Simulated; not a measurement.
# Os2O6Tl2, r2SCAN +U: a self-consistent calculation at fixed positions

Program: an electronic-structure code (development build), plane waves with its own PAW datasets. The cell is a known structure type with other elements put in, at an estimated volume. It was generated, and needn't be a real material.

## Input

Lengths are in Å, energies in eV and positions fractional. Keys for the starting density, mixing and convergence are left out.

```yaml
crystal:
  lattice:
    - [0.0, 3.90930843, 3.90930843]
    - [3.90930843, 0.0, 3.90930843]
    - [3.90930843, 3.90930843, 0.0]
  atoms:
    - { symbol: Os, position: [0.0, 0.0, 0.0], spin: 3.0 }
    - { symbol: Os, position: [0.5, 0.5, 0.5], spin: 3.0 }
    - { symbol: O, position: [0.75, 0.25, 0.25] }
    - { symbol: O, position: [0.25, 0.75, 0.75] }
    - { symbol: O, position: [0.25, 0.75, 0.25] }
    - { symbol: O, position: [0.75, 0.25, 0.75] }
    - { symbol: O, position: [0.25, 0.25, 0.75] }
    - { symbol: O, position: [0.75, 0.75, 0.25] }
    - { symbol: Tl, position: [0.25, 0.25, 0.25] }
    - { symbol: Tl, position: [0.75, 0.75, 0.75] }
kpoints:
  mp_grid: { grid: [4, 4, 4], shift: [0.0, 0.0, 0.0] }
magnetization:
  spin_polarized: true
scf:
  occupations: { method: fermi_dirac }
hamiltonian:
  pseudopotentials: { kind: paw }
  xc: r2scan
  hubbard:
    projectors: all-electron-ortho-atomic
    sites: [{ species: Os, l: d, u_eff: 3.92 }]
basis:
  ecutwfc: 500
```

## Result

- Free energy: -49109.9938 eV per cell, -4910.9994 eV per atom (its zero depends on the PAW datasets)
- Energy extrapolated to zero smearing: -49109.9879 eV per cell
- Valence electrons: 94
- k-points at the start of the run: 36 (the crystal's symmetry wasn't imposed)
- Spin: collinear
- Total spin moment of the cell: about 0.0 μB

Electrons near each atom are the smooth valence density's integral over a sphere (radii in Å: Os 1.40, O 0.95, Tl 1.40). The spheres may overlap, only waves up to 11 Å⁻¹ are summed, and the values aren't ionic charges. The spin moments are the program's own, from other spheres that don't overlap.

| Atom | Electrons | Spin moment, μB |
|---|---|---|
| Os 1 | 15.44 | -1.14 |
| Os 2 | 15.44 | 1.14 |
| O 3 | 5.79 | 0.00 |
| O 4 | 5.79 | 0.00 |
| O 5 | 5.79 | 0.00 |
| O 6 | 5.79 | 0.00 |
| O 7 | 5.79 | 0.00 |
| O 8 | 5.79 | 0.00 |
| Tl 9 | 11.28 | 0.00 |
| Tl 10 | 11.28 | 0.00 |

Long-wave Fourier components of the smooth valence density, as its integral over the cell times exp(-iG·r), in electrons:

| h k l | d, Å | Re | Im |
|---|---|---|---|
| 0 1 1 | 3.909 | 14.5 | 0.00 |
| 1 0 1 | 3.909 | 14.5 | 0.00 |
| 1 1 0 | 3.909 | 14.5 | 0.00 |
| 0 1 -1 | 2.764 | 20.4 | 0.00 |
| 1 0 -1 | 2.764 | 20.4 | 0.00 |
| 1 1 2 | 2.764 | 20.4 | 0.00 |
| 1 -1 0 | 2.764 | 20.4 | 0.00 |
| 1 2 1 | 2.764 | 20.4 | 0.00 |
| 2 1 1 | 2.764 | 20.4 | 0.00 |
| 0 0 2 | 2.257 | -18.1 | 0.00 |
| 0 2 0 | 2.257 | -18.1 | 0.00 |
| 2 0 0 | 2.257 | -18.1 | 0.00 |
| 2 2 2 | 2.257 | -18.1 | 0.00 |
| 0 2 2 | 1.955 | 34.7 | 0.00 |

This state isn't known to be the ground state.
